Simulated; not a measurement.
# GeW2La2, r2SCAN: a self-consistent calculation at fixed positions

Program: an electronic-structure code (development build), plane waves with its own PAW datasets. The cell is a known structure type with other elements put in, at an estimated volume. It was generated, and needn't be a real material.

## Input

Lengths are in Å, energies in eV and positions fractional. Keys for the starting density, mixing and convergence are left out.

```yaml
crystal:
  lattice:
    - [3.87316027, 0.0, 0.0]
    - [-1.93657964, 3.35425588, 0.0]
    - [0.0, 0.0, 9.45708883]
  atoms:
    - { symbol: Ge, position: [0.0, 0.0, 0.5] }
    - { symbol: W, position: [0.3333, 0.6667, 0.84441] }
    - { symbol: W, position: [0.6667, 0.3333, 0.15559] }
    - { symbol: La, position: [0.3333, 0.6667, 0.34534] }
    - { symbol: La, position: [0.6667, 0.3333, 0.65466] }
kpoints:
  mp_grid: { grid: [5, 5, 2], shift: [0.0, 0.0, 0.0] }
magnetization:
  spin_polarized: false
scf:
  occupations: { method: fermi_dirac, width: 0.011 }
  lower_state_search: "off"
hamiltonian:
  pseudopotentials: { kind: paw }
  xc: r2scan
basis:
  ecutwfc: 500
```

## Result

- Free energy: -37615.2973 eV per cell, -7523.0595 eV per atom (its zero depends on the PAW datasets)
- Energy extrapolated to zero smearing: -37615.2948 eV per cell
- Valence electrons: 64
- k-points at the start of the run: 18
- Spin: not polarised

Electrons near each atom are the smooth valence density's integral over a sphere (radii in Å: Ge 1.40, W 1.40, La 1.40). The spheres may overlap, only waves up to 11 Å⁻¹ are summed, and the values aren't ionic charges.

| Atom | Electrons |
|---|---|
| Ge 1 | 13.65 |
| W 2 | 12.05 |
| W 3 | 12.05 |
| La 4 | 8.76 |
| La 5 | 8.76 |

Long-wave Fourier components of the smooth valence density, as its integral over the cell times exp(-iG·r), in electrons:

| h k l | d, Å | Re | Im |
|---|---|---|---|
| 0 0 1 | 9.457 | -9.91 | 0.00 |
| 0 0 2 | 4.729 | -1.29 | 0.00 |
| 1 0 0 | 3.354 | -2.59 | 0.00 |
| 0 1 0 | 3.354 | -2.59 | 0.00 |
| 1 -1 0 | 3.354 | -2.61 | 0.00 |
| 0 1 1 | 3.161 | -16.6 | 0.00 |
| 0 1 -1 | 3.161 | -7.00 | 0.00 |
| 1 0 1 | 3.161 | -7.00 | 0.00 |
| 1 0 -1 | 3.161 | -16.6 | 0.00 |
| 1 -1 1 | 3.161 | -16.6 | 0.00 |
| 1 -1 -1 | 3.161 | -7.01 | 0.00 |
| 0 0 3 | 3.152 | -16.4 | 0.00 |
| 0 1 2 | 2.736 | -2.85 | 0.00 |
| 0 1 -2 | 2.736 | 28.7 | 0.00 |

This state isn't known to be the ground state.
